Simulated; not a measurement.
# Na4I4, PBE: a self-consistent calculation at fixed positions

Program: an electronic-structure code (development build), plane waves with its own PAW datasets. The cell is strained, with displaced atoms. It was generated, and needn't be a real material.

## Input

Lengths are in Å, energies in eV and positions fractional. Keys for the starting density, mixing and convergence are left out.

```yaml
crystal:
  lattice:
    - [-3.467602, 3.285493, 6.709821]
    - [3.112442, -3.210109, 6.494549]
    - [3.390987, 3.348766, -0.069944]
  atoms:
    - { symbol: Na, position: [0.998356, 0.983652, 0.010453] }
    - { symbol: Na, position: [0.989591, 0.508925, 0.502742] }
    - { symbol: Na, position: [0.508941, 0.013407, 0.590254] }
    - { symbol: Na, position: [0.503138, 0.500869, 0.988905] }
    - { symbol: I, position: [0.185386, 0.273401, 0.024824] }
    - { symbol: I, position: [0.21788, 0.722933, 0.537407] }
    - { symbol: I, position: [0.73862, 0.210613, 0.503377] }
    - { symbol: I, position: [0.716136, 0.746297, 0.985918] }
kpoints:
  mp_grid: { grid: [3, 3, 4], shift: [0.0, 0.5, 0.0] }
magnetization:
  spin_polarized: false
scf:
  occupations: { method: fermi_dirac }
  lower_state_search: "off"
hamiltonian:
  pseudopotentials: { kind: paw }
  xc: pbe
basis:
  ecutwfc: 420
```

## Result

- Free energy: -36007.0982 eV per cell, -4500.8873 eV per atom (its zero depends on the PAW datasets)
- Energy extrapolated to zero smearing: -36007.0982 eV per cell
- Valence electrons: 104
- k-points at the start of the run: 19
- Spin: not polarised

Electrons near each atom are the smooth valence density's integral over a sphere (radii in Å: Na 1.40, I 1.40). The spheres may overlap, only waves up to 11 Å⁻¹ are summed, and the values aren't ionic charges.

| Atom | Electrons |
|---|---|
| Na 1 | 8.18 |
| Na 2 | 8.22 |
| Na 3 | 8.22 |
| Na 4 | 8.16 |
| I 5 | 15.14 |
| I 6 | 15.15 |
| I 7 | 15.15 |
| I 8 | 15.15 |

Long-wave Fourier components of the smooth valence density, as its integral over the cell times exp(-iG·r), in electrons:

| h k l | d, Å | Re | Im |
|---|---|---|---|
| 1 0 0 | 7.736 | 4.93 | 2.43 |
| 0 1 0 | 7.408 | -1.53 | 1.06 |
| 1 1 0 | 6.595 | -0.86 | 4.62 |
| 0 0 1 | 4.764 | 1.32 | 6.86 |
| 1 -1 0 | 4.619 | -2.02 | 9.65 |
| 1 0 -1 | 4.106 | 0.10 | 4.92 |
| 2 1 0 | 4.043 | -0.45 | -1.12 |
| 0 1 -1 | 4.020 | 3.35 | -1.36 |
| 1 0 1 | 4.008 | -0.97 | -5.56 |
| 0 1 1 | 3.994 | -7.24 | 3.89 |
| 1 1 -1 | 3.916 | -17.1 | -14.2 |
| 1 2 0 | 3.901 | 2.08 | 3.56 |
| 2 0 0 | 3.868 | -14.2 | -20.6 |
| 1 1 1 | 3.809 | -20.2 | -14.5 |

This state isn't known to be the ground state.
